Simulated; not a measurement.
# Se3, a composed functional: a self-consistent calculation at fixed positions

Program: an electronic-structure code (development build), plane waves with its own PAW datasets. The cell is strained, with displaced atoms. It was generated, and needn't be a real material.

## Input

Lengths are in Å, energies in eV and positions fractional. Keys for the starting density, mixing and convergence are left out.

```yaml
crystal:
  lattice:
    - [2.087936, 3.61081, -0.000259]
    - [-2.087915, 3.610797, -0.002045]
    - [0.002059, -0.001533, 4.814055]
  atoms:
    - { symbol: Se, position: [0.979952, 0.252498, 0.689538] }
    - { symbol: Se, position: [0.771638, 0.042041, 0.987763] }
    - { symbol: Se, position: [0.197523, 0.797783, 0.335317] }
kpoints:
  mp_grid: { grid: [3, 3, 2], shift: [0, 0, 0] }
magnetization:
  spin_polarized: false
scf:
  occupations: { method: fermi_dirac }
hamiltonian:
  pseudopotentials: { kind: paw }
  xc:
    exchange: hjs_pbesol
    correlation: pbesol
    exx: { coeff: 0.324, omega: 0.273 }
basis:
  ecutwfc: 420
```

## Result

The hybrid ran on the mesh above. Its free energy and density were then corrected to a 5×5×4 mesh, by adding the change that a PBEsol run showed between the two meshes.

- Free energy: -16326.5853 eV per cell, -5442.1951 eV per atom (its zero depends on the PAW datasets)
- Valence electrons: 48
- k-points at the start of the run: 10
- Spin: not polarised

Electrons near each atom are the smooth valence density's integral over a sphere (radii in Å: Se 1.40). The spheres may overlap, only waves up to 11 Å⁻¹ are summed, and the values aren't ionic charges.

| Atom | Electrons |
|---|---|
| Se 1 | 15.32 |
| Se 2 | 15.38 |
| Se 3 | 15.09 |

Long-wave Fourier components of the smooth valence density, as its integral over the cell times exp(-iG·r), in electrons:

| h k l | d, Å | Re | Im |
|---|---|---|---|
| 0 0 1 | 4.814 | 1.53 | 1.94 |
| 1 0 0 | 3.615 | 17.4 | 2.04 |
| 0 1 0 | 3.615 | 14.9 | -3.64 |
| 1 1 0 | 3.611 | 17.9 | -0.53 |
| 0 1 -1 | 2.892 | -10.0 | -1.97 |
| 1 0 1 | 2.891 | -14.9 | 22.0 |
| 1 0 -1 | 2.890 | 6.39 | 8.04 |
| 1 1 -1 | 2.889 | -11.0 | 21.1 |
| 0 1 1 | 2.889 | 27.4 | -6.07 |
| 1 1 1 | 2.888 | 7.51 | 5.69 |
| 0 0 2 | 2.407 | -2.00 | 3.19 |
| 1 -1 0 | 2.088 | -8.75 | 11.1 |
| 2 1 0 | 2.086 | -2.26 | -11.1 |
| 1 2 0 | 2.086 | -0.98 | 13.3 |

This state isn't known to be the ground state.
